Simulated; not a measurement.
# B6K2H6, r2SCAN: a self-consistent calculation at fixed positions

Program: an electronic-structure code (development build), plane waves with its own PAW datasets. The cell matches entry 1540350 of the Crystallography Open Database, at 0.982 times its volume per atom.

## Input

Lengths are in Å, energies in eV and positions fractional. Keys for the starting density, mixing and convergence are left out.

```yaml
crystal:
  lattice:
    - [0.0, 4.393235, 4.393235]
    - [4.393235, 0.0, 4.393235]
    - [4.393235, 4.393235, 0.0]
  atoms:
    - { symbol: B, position: [0.8622, 0.1378, 0.1378] }
    - { symbol: B, position: [0.1378, 0.8622, 0.1378] }
    - { symbol: B, position: [0.1378, 0.8622, 0.8622] }
    - { symbol: B, position: [0.8622, 0.1378, 0.8622] }
    - { symbol: B, position: [0.1378, 0.1378, 0.8622] }
    - { symbol: B, position: [0.8622, 0.8622, 0.1378] }
    - { symbol: K, position: [0.25, 0.25, 0.25] }
    - { symbol: K, position: [0.75, 0.75, 0.75] }
    - { symbol: H, position: [0.7428, 0.2572, 0.2572] }
    - { symbol: H, position: [0.2572, 0.7428, 0.2572] }
    - { symbol: H, position: [0.2572, 0.7428, 0.7428] }
    - { symbol: H, position: [0.7428, 0.2572, 0.7428] }
    - { symbol: H, position: [0.2572, 0.2572, 0.7428] }
    - { symbol: H, position: [0.7428, 0.7428, 0.2572] }
kpoints:
  mp_grid: { grid: [4, 4, 4], shift: [0.0, 0.0, 0.0] }
magnetization:
  spin_polarized: false
scf:
  occupations: { method: fermi_dirac, width: 0.0406 }
  lower_state_search: "off"
hamiltonian:
  pseudopotentials: { kind: paw }
  xc: r2scan
basis:
  ecutwfc: 500
```

## Result

- Free energy: -4122.8628 eV per cell, -294.4902 eV per atom (its zero depends on the PAW datasets)
- Energy extrapolated to zero smearing: -4122.8628 eV per cell
- Valence electrons: 42
- k-points at the start of the run: 8
- Spin: not polarised

Electrons near each atom are the smooth valence density's integral over a sphere (radii in Å: B 1.15, K 1.40, H 0.66). The spheres may overlap, only waves up to 11 Å⁻¹ are summed, and the values aren't ionic charges.

| Atom | Electrons |
|---|---|
| B 1 | 3.86 |
| B 2 | 3.86 |
| B 3 | 3.86 |
| B 4 | 3.86 |
| B 5 | 3.86 |
| B 6 | 3.86 |
| K 7 | 7.82 |
| K 8 | 7.82 |
| H 9 | 0.91 |
| H 10 | 0.91 |
| H 11 | 0.91 |
| H 12 | 0.91 |
| H 13 | 0.91 |
| H 14 | 0.91 |

Long-wave Fourier components of the smooth valence density, as its integral over the cell times exp(-iG·r), in electrons:

| h k l | d, Å | Re | Im |
|---|---|---|---|
| 0 0 1 | 5.073 | 8.92 | 0.00 |
| 0 1 0 | 5.073 | 8.92 | 0.00 |
| 1 0 0 | 5.073 | 8.92 | 0.00 |
| 1 1 1 | 5.073 | 8.92 | 0.00 |
| 0 1 1 | 4.393 | -3.41 | 0.00 |
| 1 0 1 | 4.393 | -3.41 | 0.00 |
| 1 1 0 | 4.393 | -3.41 | 0.00 |
| 0 1 -1 | 3.107 | 11.0 | 0.00 |
| 1 0 -1 | 3.107 | 11.0 | 0.00 |
| 1 1 2 | 3.107 | 11.0 | 0.00 |
| 1 2 1 | 3.107 | 11.0 | 0.00 |
| 1 -1 0 | 3.107 | 11.0 | 0.00 |
| 2 1 1 | 3.107 | 11.0 | 0.00 |
| 0 1 2 | 2.649 | 1.02 | 0.00 |

This state isn't known to be the ground state.
